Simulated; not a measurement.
# Nb2Cl2S2, r2SCAN: a self-consistent calculation at fixed positions

Program: an electronic-structure code (development build), plane waves with its own PAW datasets. The cell is a known structure type with other elements put in, at an estimated volume. It was generated, and needn't be a real material.

## Input

Lengths are in Å, energies in eV and positions fractional. Keys for the starting density, mixing and convergence are left out.

```yaml
crystal:
  lattice:
    - [0.0, 0.0, 4.943853]
    - [3.550222, 0.0, 0.0]
    - [1.775111, 6.322102, -2.471926]
  atoms:
    - { symbol: Nb, position: [0.6188, 0.8812, 0.2376] }
    - { symbol: Nb, position: [0.3812, 0.1188, 0.7624] }
    - { symbol: Cl, position: [0.221, 0.5, 0.0] }
    - { symbol: Cl, position: [0.779, 0.5, 0.0] }
    - { symbol: S, position: [0.211, 0.789, 0.422] }
    - { symbol: S, position: [0.789, 0.211, 0.578] }
kpoints:
  mp_grid: { grid: [4, 5, 3], shift: [0.5, 0.0, 0.0] }
magnetization:
  spin_polarized: false
scf:
  occupations: { method: gaussian, width: 0.1014 }
  lower_state_search: "off"
hamiltonian:
  pseudopotentials: { kind: paw }
  xc: r2scan
basis:
  ecutwfc: 500
```

## Result

- Free energy: -13107.7691 eV per cell, -2184.6282 eV per atom (its zero depends on the PAW datasets)
- Energy extrapolated to zero smearing: -13107.7521 eV per cell
- Valence electrons: 52
- k-points at the start of the run: 30
- Spin: not polarised

Electrons near each atom are the smooth valence density's integral over a sphere (radii in Å: Nb 1.40, Cl 1.28, S 1.32). The spheres may overlap, only waves up to 11 Å⁻¹ are summed, and the values aren't ionic charges.

| Atom | Electrons |
|---|---|
| Nb 1 | 11.06 |
| Nb 2 | 11.06 |
| Cl 3 | 6.45 |
| Cl 4 | 6.45 |
| S 5 | 5.29 |
| S 6 | 5.29 |

Long-wave Fourier components of the smooth valence density, as the integral over the cell of the density times exp(-iG·r), in electrons:

| h k l | d, Å | Re | Im |
|---|---|---|---|
| 0 0 1 | 6.322 | 4.66 | 0.00 |
| 1 0 0 | 4.604 | -10.0 | 0.00 |
| 1 0 -1 | 4.604 | -10.0 | 0.00 |
| 0 1 0 | 3.418 | 4.66 | 0.00 |
| 0 1 1 | 3.418 | 4.66 | 0.00 |
| 1 0 1 | 3.207 | 6.19 | 0.00 |
| 1 0 -2 | 3.207 | 6.19 | 0.00 |
| 0 0 2 | 3.161 | -3.24 | 0.00 |
| 1 1 0 | 2.884 | -9.24 | 0.00 |
| 1 -1 -1 | 2.884 | -9.24 | 0.00 |
| 0 1 2 | 2.715 | -16.2 | 0.00 |
| 0 1 -1 | 2.715 | -16.2 | 0.00 |
| 1 1 1 | 2.624 | -5.44 | 0.00 |
| 1 1 -1 | 2.624 | -5.44 | 0.00 |

This state isn't known to be the ground state.
